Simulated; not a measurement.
# SrMg, a composed functional: a self-consistent calculation at fixed positions

Program: an electronic-structure code (development build), plane waves with its own PAW datasets. The cell matches entry 1522615 of the Crystallography Open Database, at 1.034 times its volume per atom.

## Input

Lengths are in Å, energies in eV and positions fractional. Keys for the starting density, mixing and convergence are left out.

```yaml
crystal:
  lattice:
    - [3.95236959, 0.0, 0.0]
    - [0.0, 3.95236959, 0.0]
    - [0.0, 0.0, 3.95236959]
  atoms:
    - { symbol: Sr, position: [0.5, 0.5, 0.5] }
    - { symbol: Mg, position: [0.0, 0.0, 0.0] }
kpoints:
  mp_grid: { grid: [5, 5, 5], shift: [0.5, 0.5, 0.5] }
magnetization:
  spin_polarized: false
scf:
  occupations: { method: fermi_dirac }
  lower_state_search: "off"
hamiltonian:
  pseudopotentials: { kind: paw }
  xc: { exchange: b88, correlation: vwn5 }
basis:
  ecutwfc: 420
```

## Result

- Free energy: -5539.1327 eV per cell, -2769.5664 eV per atom (its zero depends on the PAW datasets)
- Energy extrapolated to zero smearing: -5539.1000 eV per cell
- Valence electrons: 20
- k-points at the start of the run: 10
- Spin: not polarised

Electrons near each atom are the smooth valence density's integral over a sphere (radii in Å: Sr 1.40, Mg 1.40). The spheres may overlap, only waves up to 11 Å⁻¹ are summed, and the values aren't ionic charges.

| Atom | Electrons |
|---|---|
| Sr 1 | 8.10 |
| Mg 2 | 8.93 |

Long-wave Fourier components of the smooth valence density, as its integral over the cell times exp(-iG·r), in electrons:

| h k l | d, Å | Re | Im |
|---|---|---|---|
| 0 0 1 | 3.952 | 1.92 | 0.00 |
| 0 1 0 | 3.952 | 1.92 | 0.00 |
| 1 0 0 | 3.952 | 1.92 | 0.00 |
| 0 1 1 | 2.795 | 11.1 | 0.00 |
| 0 1 -1 | 2.795 | 11.1 | 0.00 |
| 1 0 1 | 2.795 | 11.1 | 0.00 |
| 1 0 -1 | 2.795 | 11.1 | 0.00 |
| 1 1 0 | 2.795 | 11.1 | 0.00 |
| 1 -1 0 | 2.795 | 11.1 | 0.00 |
| 1 1 1 | 2.282 | 2.99 | 0.00 |
| 1 1 -1 | 2.282 | 2.99 | 0.00 |
| 1 -1 1 | 2.282 | 2.99 | 0.00 |
| 1 -1 -1 | 2.282 | 2.99 | 0.00 |
| 0 0 2 | 1.976 | 7.99 | 0.00 |

This state isn't known to be the ground state.
